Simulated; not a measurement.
# Ge2Zn2Na4, PBE: a self-consistent calculation at fixed positions

Program: an electronic-structure code (development build), plane waves with its own PAW datasets. The cell matches entry 2212047 of the Crystallography Open Database, at 1.018 times its volume per atom.

## Input

Lengths are in Å, energies in eV and positions fractional. Keys for the starting density, mixing and convergence are left out.

```yaml
crystal:
  lattice:
    - [4.623062, 3.731663, 0.0]
    - [4.623062, -3.731663, 0.0]
    - [0.0, 0.0, -5.532465]
  atoms:
    - { symbol: Ge, position: [0.76858, 0.23142, 0.75] }
    - { symbol: Ge, position: [0.23142, 0.76858, 0.25] }
    - { symbol: Zn, position: [0.5, 0.5, 0.0] }
    - { symbol: Zn, position: [0.5, 0.5, 0.5] }
    - { symbol: Na, position: [0.31534, 0.03424, 0.75] }
    - { symbol: Na, position: [0.68466, 0.96576, 0.25] }
    - { symbol: Na, position: [0.03424, 0.31534, 0.25] }
    - { symbol: Na, position: [0.96576, 0.68466, 0.75] }
kpoints:
  mp_grid: { grid: [3, 3, 3], shift: [0.0, 0.0, 0.5] }
magnetization:
  spin_polarized: false
scf:
  occupations: { method: fermi_dirac }
  lower_state_search: "off"
hamiltonian:
  pseudopotentials: { kind: paw }
  xc: pbe
basis:
  ecutwfc: 420
```

## Result

- Free energy: -21174.9203 eV per cell, -2646.8650 eV per atom (its zero depends on the PAW datasets)
- Energy extrapolated to zero smearing: -21174.9136 eV per cell
- Valence electrons: 88
- k-points at the start of the run: 8
- Spin: not polarised

Electrons near each atom are the smooth valence density's integral over a sphere (radii in Å: Ge 1.40, Zn 1.40, Na 1.40). The spheres may overlap, only waves up to 11 Å⁻¹ are summed, and the values aren't ionic charges.

| Atom | Electrons |
|---|---|
| Ge 1 | 12.90 |
| Ge 2 | 12.90 |
| Zn 3 | 11.24 |
| Zn 4 | 11.24 |
| Na 5 | 8.22 |
| Na 6 | 8.22 |
| Na 7 | 8.22 |
| Na 8 | 8.22 |

Long-wave Fourier components of the smooth valence density, as its integral over the cell times exp(-iG·r), in electrons:

| h k l | d, Å | Re | Im |
|---|---|---|---|
| 0 1 0 | 5.808 | -9.22 | 0.00 |
| 1 0 0 | 5.808 | -9.22 | 0.00 |
| 1 1 0 | 4.623 | 26.0 | 0.00 |
| 0 1 1 | 4.006 | 12.0 | 0.00 |
| 0 1 -1 | 4.006 | -12.0 | 0.00 |
| 1 0 1 | 4.006 | -12.0 | 0.00 |
| 1 0 -1 | 4.006 | 12.0 | 0.00 |
| 1 -1 0 | 3.732 | -8.17 | 0.00 |
| 1 -1 1 | 3.094 | 21.9 | 0.00 |
| 1 -1 -1 | 3.094 | -21.9 | 0.00 |
| 0 2 0 | 2.904 | 1.14 | 0.00 |
| 2 0 0 | 2.904 | 1.14 | 0.00 |
| 1 2 0 | 2.849 | -30.4 | 0.00 |
| 2 1 0 | 2.849 | -30.4 | 0.00 |

This state isn't known to be the ground state.
